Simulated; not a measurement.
# Hf2Fe, PBE: a self-consistent calculation at fixed positions

Program: an electronic-structure code (development build), plane waves with its own PAW datasets. The cell is a known structure type with other elements put in, then strained and with its atoms displaced. It was generated, and needn't be a real material.

## Input

Lengths are in Å, energies in eV and positions fractional. Keys for the starting density, mixing and convergence are left out.

```yaml
crystal:
  lattice:
    - [-0.005432, 3.16465, 0.001623]
    - [3.153083, -0.005432, 0.070643]
    - [1.449755, 1.576758, -5.37101]
  atoms:
    - { symbol: Hf, position: [0.35496, 0.314162, 0.340657] }
    - { symbol: Hf, position: [0.611867, 0.620463, 0.681115] }
    - { symbol: Fe, position: [0.011588, 0.009876, 0.003191] }
kpoints:
  mp_grid: { grid: [6, 6, 4], shift: [0.5, 0.0, 0.5] }
magnetization:
  spin_polarized: false
scf:
  occupations: { method: gaussian, width: 0.1324 }
  lower_state_search: "off"
hamiltonian:
  pseudopotentials: { kind: paw }
  xc: pbe
basis:
  ecutwfc: 420
```

## Result

- Free energy: -35922.6636 eV per cell, -11974.2212 eV per atom (its zero depends on the PAW datasets)
- Energy extrapolated to zero smearing: -35922.6461 eV per cell
- Valence electrons: 68
- k-points at the start of the run: 72
- Spin: not polarised

Electrons near each atom are the smooth valence density's integral over a sphere (radii in Å: Hf 1.40, Fe 1.40). The spheres may overlap, only waves up to 11 Å⁻¹ are summed, and the values aren't ionic charges.

| Atom | Electrons |
|---|---|
| Hf 1 | 24.20 |
| Hf 2 | 24.23 |
| Fe 3 | 15.61 |

Long-wave Fourier components of the smooth valence density, as its integral over the cell times exp(-iG·r), in electrons:

| h k l | d, Å | Re | Im |
|---|---|---|---|
| 0 0 1 | 5.403 | -7.37 | 1.21 |
| 0 1 0 | 3.062 | -8.16 | -4.85 |
| 1 0 0 | 3.038 | -12.6 | -3.38 |
| 1 0 1 | 3.036 | 0.95 | -1.46 |
| 0 1 1 | 2.989 | -3.89 | -3.07 |
| 0 0 2 | 2.701 | -6.47 | 1.94 |
| 0 1 -1 | 2.427 | 38.2 | 7.52 |
| 1 0 -1 | 2.379 | 37.3 | 4.30 |
| 1 0 2 | 2.376 | 38.1 | -2.02 |
| 0 1 2 | 2.320 | 37.7 | 0.97 |
| 1 -1 0 | 2.237 | 36.1 | -2.82 |
| 1 1 1 | 2.229 | 34.4 | 4.77 |
| 1 -1 1 | 2.090 | -6.57 | 2.36 |
| 1 1 0 | 2.085 | 3.85 | -2.68 |

This state isn't known to be the ground state.
